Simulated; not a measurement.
# NiF6Pd, PBE: a self-consistent calculation at fixed positions

Program: an electronic-structure code (development build), plane waves with its own PAW datasets. The cell is a crystal's, with a point defect. It was generated, and needn't be a real material.

## Input

Lengths are in Å, energies in eV and positions fractional. Keys for the starting density, mixing and convergence are left out.

```yaml
crystal:
  lattice:
    - [4.911077, 0.275183, -0.089451]
    - [-2.217223, 4.092247, -0.084565]
    - [-2.458838, 1.134268, 4.637222]
  atoms:
    - { symbol: Ni, position: [0.501269, 0.50086, 0.507386], spin: 2, spin_axis: [0.04643, 0.26929, 0.96194] }
    - { symbol: F, position: [0.244676, 0.124569, 0.744432] }
    - { symbol: F, position: [0.890331, 0.368911, 0.771461] }
    - { symbol: F, position: [0.62863, 0.757385, 0.748921] }
    - { symbol: F, position: [0.738182, 0.862754, 0.253321] }
    - { symbol: F, position: [0.124803, 0.635792, 0.249005] }
    - { symbol: F, position: [0.37512, 0.24388, 0.254543] }
    - { symbol: Pd, position: [0.012532, 0.009278, 0.99393], spin: 1, spin_axis: [0.73165, -0.1401, -0.66713] }
kpoints:
  mp_grid: { grid: [4, 5, 4], shift: [0.5, 0.0, 0.0] }
magnetization:
  noncollinear: true
  spin_orbit: false
scf:
  occupations: { method: fermi_dirac }
hamiltonian:
  pseudopotentials: { kind: paw }
  xc: pbe
basis:
  ecutwfc: 420
```

## Result

- Free energy: -17656.9885 eV per cell, -2207.1236 eV per atom (its zero depends on the PAW datasets)
- Energy extrapolated to zero smearing: -17656.9750 eV per cell
- Valence electrons: 78
- k-points at the start of the run: 40
- Spin: spinor wavefunctions
- Total spin moment of the cell: about (0.1, 0.5, 1.9) μB

Electrons near each atom are the smooth valence density's integral over a sphere (radii in Å: Ni 1.38, F 0.96, Pd 1.40). The spheres may overlap, only waves up to 11 Å⁻¹ are summed, and the values aren't ionic charges. The spin moments are the program's own, under a smooth weight round each atom that overlaps its neighbours', so an atom can show some of a neighbour's spin and they needn't add up to the total.

| Atom | Electrons | Spin moment (x, y, z), μB |
|---|---|---|
| Ni 1 | 18.09 | 0.12, 0.42, 1.49 |
| F 2 | 6.69 | 0.01, 0.03, 0.09 |
| F 3 | 6.79 | 0.01, 0.03, 0.11 |
| F 4 | 6.75 | 0.01, 0.04, 0.16 |
| F 5 | 6.64 | 0.01, 0.03, 0.10 |
| F 6 | 6.76 | 0.01, 0.04, 0.13 |
| F 7 | 6.75 | 0.01, 0.04, 0.13 |
| Pd 8 | 18.25 | 0.01, 0.02, 0.08 |

Long-wave Fourier components of the smooth valence density, as its integral over the cell times exp(-iG·r), in electrons:

| h k l | d, Å | Re | Im |
|---|---|---|---|
| 0 0 1 | 4.628 | -0.77 | 1.16 |
| 1 0 0 | 4.162 | -1.08 | -1.28 |
| 0 1 0 | 4.090 | -0.66 | -0.23 |
| 1 -1 -1 | 3.873 | -1.07 | -1.44 |
| 1 0 -1 | 3.846 | 33.1 | -1.41 |
| 0 1 1 | 3.508 | 31.4 | -1.07 |
| 1 -1 0 | 3.492 | 31.4 | 0.16 |
| 0 1 -1 | 2.755 | 17.7 | -1.09 |
| 1 0 1 | 2.661 | 19.6 | 0.37 |
| 1 -1 -2 | 2.629 | 18.6 | 1.00 |
| 1 1 0 | 2.556 | 7.57 | -2.10 |
| 2 -1 -1 | 2.443 | 8.70 | -1.16 |
| 1 0 -2 | 2.419 | -1.57 | -2.87 |
| 1 -2 -1 | 2.323 | 7.75 | 0.19 |

This state isn't known to be the ground state.
